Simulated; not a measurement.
# CaO3Zr, a composed functional: a self-consistent calculation at fixed positions

Program: an electronic-structure code (development build), plane waves with its own PAW datasets. The cell is a crystal's, with a point defect. It was generated, and needn't be a real material.

## Input

Lengths are in Å, energies in eV and positions fractional. Keys for the starting density, mixing and convergence are left out.

```yaml
crystal:
  lattice:
    - [3.908061, -0.001585, 0.00224]
    - [-0.001585, 3.910982, -0.000773]
    - [0.00224, -0.000773, 3.905832]
  atoms:
    - { symbol: Ca, position: [0.996821, 0.012442, 0.001491] }
    - { symbol: O, position: [0.506259, 0.476504, 0.499998] }
    - { symbol: O, position: [0.506755, 0.498973, 0.986447] }
    - { symbol: O, position: [0.993757, 0.481725, 0.4892] }
    - { symbol: Zr, position: [0.479523, 0.009853, 0.495263] }
kpoints:
  mp_grid: { grid: [5, 5, 5], shift: [0.0, 0.5, 0.0] }
magnetization:
  spin_polarized: false
scf:
  occupations: { method: fermi_dirac, width: 0.1186 }
  lower_state_search: "off"
hamiltonian:
  pseudopotentials: { kind: paw }
  xc: { exchange: { rpw86: 0.19, rpbe: 0.81 }, correlation: pbe }
basis:
  ecutwfc: 420
```

## Result

- Free energy: -7724.0642 eV per cell, -1544.8128 eV per atom (its zero depends on the PAW datasets)
- Energy extrapolated to zero smearing: -7723.9994 eV per cell
- Valence electrons: 40
- k-points at the start of the run: 63
- Spin: not polarised

Electrons near each atom are the smooth valence density's integral over a sphere (radii in Å: Ca 1.40, O 0.95, Zr 1.40). The spheres may overlap, only waves up to 11 Å⁻¹ are summed, and the values aren't ionic charges.

| Atom | Electrons |
|---|---|
| Ca 1 | 8.81 |
| O 2 | 5.76 |
| O 3 | 5.47 |
| O 4 | 5.47 |
| Zr 5 | 10.74 |

Long-wave Fourier components of the smooth valence density, as the integral over the cell of the density times exp(-iG·r), in electrons:

| h k l | d, Å | Re | Im |
|---|---|---|---|
| 0 1 0 | 3.911 | -0.53 | -2.40 |
| 1 0 0 | 3.908 | -5.67 | -0.25 |
| 0 0 1 | 3.906 | -5.73 | -0.21 |
| 1 -1 0 | 2.766 | 3.94 | -1.16 |
| 1 0 1 | 2.764 | 6.40 | 0.15 |
| 0 1 -1 | 2.764 | 3.91 | 1.28 |
| 1 1 0 | 2.763 | 3.96 | -1.01 |
| 0 1 1 | 2.763 | 3.81 | 0.72 |
| 1 0 -1 | 2.761 | 6.44 | 1.18 |
| 1 -1 1 | 2.258 | 11.6 | 1.99 |
| 1 1 1 | 2.256 | 11.6 | 0.64 |
| 1 -1 -1 | 2.256 | 11.6 | 0.80 |
| 1 1 -1 | 2.255 | 11.6 | -0.55 |
| 0 2 0 | 1.956 | 15.0 | 0.60 |

This state isn't known to be the ground state.
